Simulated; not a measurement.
# K4Ag2As2, RPBE: a self-consistent calculation at fixed positions

Program: an electronic-structure code (development build), plane waves with its own PAW datasets. The cell is strained, with displaced atoms. It was generated, and needn't be a real material.

## Input

Lengths are in Å, energies in eV and positions fractional. Keys for the starting density, mixing and convergence are left out.

```yaml
crystal:
  lattice:
    - [5.109312, 3.825067, -0.032225]
    - [5.128759, -3.84967, 0.122369]
    - [-0.054158, 0.117507, -5.978639]
  atoms:
    - { symbol: K, position: [0.737548, 0.971768, 0.71367] }
    - { symbol: K, position: [0.280053, 0.036709, 0.286682] }
    - { symbol: K, position: [0.970417, 0.692725, 0.229459] }
    - { symbol: K, position: [0.012747, 0.307367, 0.747492] }
    - { symbol: Ag, position: [0.515458, 0.495891, 0.022463] }
    - { symbol: Ag, position: [0.527416, 0.478475, 0.514633] }
    - { symbol: As, position: [0.244305, 0.735874, 0.724155] }
    - { symbol: As, position: [0.734447, 0.228887, 0.23157] }
kpoints:
  mp_grid: { grid: [3, 3, 3], shift: [0.0, 0.0, 0.5] }
magnetization:
  spin_polarized: false
scf:
  occupations: { method: gaussian, width: 0.0895 }
  lower_state_search: "off"
hamiltonian:
  pseudopotentials: { kind: paw }
  xc: rpbe
basis:
  ecutwfc: 420
```

## Result

- Free energy: -31091.4773 eV per cell, -3886.4347 eV per atom (its zero depends on the PAW datasets)
- Energy extrapolated to zero smearing: -31091.4773 eV per cell
- Valence electrons: 104
- k-points at the start of the run: 14
- Spin: not polarised

Electrons near each atom are the smooth valence density's integral over a sphere (radii in Å: K 1.40, Ag 1.40, As 1.40). The spheres may overlap, only waves up to 11 Å⁻¹ are summed, and the values aren't ionic charges.

| Atom | Electrons |
|---|---|
| K 1 | 7.87 |
| K 2 | 7.85 |
| K 3 | 7.85 |
| K 4 | 7.86 |
| Ag 5 | 18.18 |
| Ag 6 | 18.25 |
| As 7 | 14.12 |
| As 8 | 14.31 |

Long-wave Fourier components of the smooth valence density, as the integral over the cell of the density times exp(-iG·r), in electrons:

| h k l | d, Å | Re | Im |
|---|---|---|---|
| 0 1 0 | 6.151 | -24.0 | -3.05 |
| 1 0 0 | 6.125 | -21.8 | 5.41 |
| 0 0 1 | 5.974 | -3.25 | -0.83 |
| 1 1 0 | 5.118 | 47.1 | 2.85 |
| 0 1 -1 | 4.380 | 11.9 | 1.15 |
| 1 0 1 | 4.323 | 14.4 | 5.64 |
| 1 0 -1 | 4.232 | -12.6 | -0.81 |
| 0 1 1 | 4.197 | -17.2 | -2.63 |
| 1 1 -1 | 3.921 | -0.74 | -0.61 |
| 1 1 1 | 3.853 | 0.50 | 1.15 |
| 1 -1 0 | 3.835 | 3.09 | -5.40 |
| 1 -1 1 | 3.287 | -20.4 | 0.70 |
| 1 -1 -1 | 3.171 | 21.1 | 2.45 |
| 1 2 0 | 3.123 | -36.5 | -0.07 |

This state isn't known to be the ground state.
